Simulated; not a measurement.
# HoSi2Os2, a composed functional: a self-consistent calculation at fixed positions

Program: an electronic-structure code (development build), plane waves with its own PAW datasets. The cell is a known structure type with other elements put in, at an estimated volume. It was generated, and needn't be a real material.

## Input

Lengths are in Å, energies in eV and positions fractional. Keys for the starting density, mixing and convergence are left out.

```yaml
crystal:
  lattice:
    - [0.0, 4.134107, 0.0]
    - [4.134107, 0.0, 0.0]
    - [2.067054, 2.067054, -4.91048]
  atoms:
    - { symbol: Ho, position: [0.0, 0.0, 0.0] }
    - { symbol: Si, position: [0.3697, 0.3697, 0.2606] }
    - { symbol: Si, position: [0.6303, 0.6303, 0.7394] }
    - { symbol: Os, position: [0.75, 0.25, 0.5] }
    - { symbol: Os, position: [0.25, 0.75, 0.5] }
kpoints:
  mp_grid: { grid: [5, 5, 4], shift: [0.0, 0.0, 0.5] }
magnetization:
  spin_polarized: false
scf:
  occupations: { method: fermi_dirac, width: 0.0434 }
hamiltonian:
  pseudopotentials: { kind: paw }
  xc: { exchange: r2scan, correlation: pbe }
basis:
  ecutwfc: 500
```

## Result

- Free energy: -35398.7019 eV per cell, -7079.7404 eV per atom (its zero depends on the PAW datasets)
- Energy extrapolated to zero smearing: -35398.6396 eV per cell
- Valence electrons: 61
- k-points at the start of the run: 50 (the crystal's symmetry wasn't imposed)
- Spin: not polarised

Electrons near each atom are the smooth valence density's integral over a sphere (radii in Å: Ho 1.40, Si 1.40, Os 1.40). The spheres may overlap, only waves up to 11 Å⁻¹ are summed, and the values aren't ionic charges.

| Atom | Electrons |
|---|---|
| Ho 1 | 18.85 |
| Si 2 | 4.17 |
| Si 3 | 4.17 |
| Os 4 | 15.21 |
| Os 5 | 15.21 |

Long-wave Fourier components of the smooth valence density, as its integral over the cell times exp(-iG·r), in electrons:

| h k l | d, Å | Re | Im |
|---|---|---|---|
| 0 0 1 | 4.910 | -8.83 | 0.00 |
| 0 1 1 | 3.810 | 13.0 | 0.00 |
| 1 0 1 | 3.810 | 13.0 | 0.00 |
| 0 1 0 | 3.810 | 13.0 | 0.00 |
| 1 0 0 | 3.810 | 13.0 | 0.00 |
| 1 -1 0 | 2.923 | -2.48 | 0.00 |
| 1 1 1 | 2.923 | -2.48 | 0.00 |
| 0 1 2 | 2.566 | 13.0 | 0.00 |
| 1 0 2 | 2.566 | 13.0 | 0.00 |
| 0 1 -1 | 2.566 | 13.0 | 0.00 |
| 1 0 -1 | 2.566 | 13.0 | 0.00 |
| 1 1 2 | 2.512 | 26.4 | 0.00 |
| 1 -1 1 | 2.512 | 26.4 | 0.00 |
| 1 -1 -1 | 2.512 | 26.4 | 0.00 |

This state isn't known to be the ground state.
